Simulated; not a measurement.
# Rh4LuY, a composed functional: a self-consistent calculation at fixed positions

Program: an electronic-structure code (development build), plane waves with its own PAW datasets. The cell is a crystal's, with a point defect. It was generated, and needn't be a real material.

## Input

Lengths are in Å, energies in eV and positions fractional. Keys for the starting density, mixing and convergence are left out.

```yaml
crystal:
  lattice:
    - [-0.020982, 3.748421, 3.760771]
    - [3.623813, 0.067857, 3.671933]
    - [3.735823, 3.771592, -0.044153]
  atoms:
    - { symbol: Rh, position: [0.59945, 0.5926, 0.655768] }
    - { symbol: Rh, position: [0.105004, 0.654445, 0.620743] }
    - { symbol: Rh, position: [0.608647, 0.597977, 0.150047] }
    - { symbol: Rh, position: [0.660355, 0.104955, 0.631834] }
    - { symbol: Lu, position: [0.954894, 0.025264, 0.009777] }
    - { symbol: "Y", position: [0.245316, 0.263645, 0.23423] }
kpoints:
  mp_grid: { grid: [4, 4, 4], shift: [0.0, 0.0, 0.5] }
magnetization:
  spin_polarized: false
scf:
  occupations: { method: fermi_dirac }
  lower_state_search: "off"
hamiltonian:
  pseudopotentials: { kind: paw }
  xc: { exchange: { slater: 0.28, b88: 0.72 }, correlation: pbesol }
basis:
  ecutwfc: 420
```

## Result

- Free energy: -44008.8098 eV per cell, -7334.8016 eV per atom (its zero depends on the PAW datasets)
- Energy extrapolated to zero smearing: -44008.7416 eV per cell
- Valence electrons: 104
- k-points at the start of the run: 32
- Spin: not polarised

Electrons near each atom are the smooth valence density's integral over a sphere (radii in Å: Rh 1.40, Lu 1.40, Y 1.40). The spheres may overlap, only waves up to 11 Å⁻¹ are summed, and the values aren't ionic charges.

| Atom | Electrons |
|---|---|
| Rh 1 | 16.51 |
| Rh 2 | 16.53 |
| Rh 3 | 16.47 |
| Rh 4 | 16.61 |
| Lu 5 | 23.01 |
| Y 6 | 9.03 |

Long-wave Fourier components of the smooth valence density, as its integral over the cell times exp(-iG·r), in electrons:

| h k l | d, Å | Re | Im |
|---|---|---|---|
| 0 0 1 | 4.362 | 2.58 | 10.9 |
| 1 0 0 | 4.325 | 1.83 | 17.9 |
| 1 1 1 | 4.293 | -1.16 | -8.20 |
| 0 1 0 | 4.189 | 0.27 | 7.40 |
| 1 1 0 | 3.736 | 22.3 | 3.95 |
| 1 0 1 | 3.725 | 7.31 | 3.68 |
| 0 1 1 | 3.688 | 9.12 | -4.16 |
| 1 0 -1 | 2.673 | 19.1 | 3.28 |
| 2 1 1 | 2.655 | 19.1 | 0.41 |
| 1 1 2 | 2.654 | 20.1 | -0.49 |
| 0 1 -1 | 2.622 | 19.6 | -5.33 |
| 1 -1 0 | 2.589 | 19.3 | 6.49 |
| 1 2 1 | 2.579 | 19.8 | -4.36 |
| 2 1 0 | 2.275 | 16.5 | 26.7 |

This state isn't known to be the ground state.
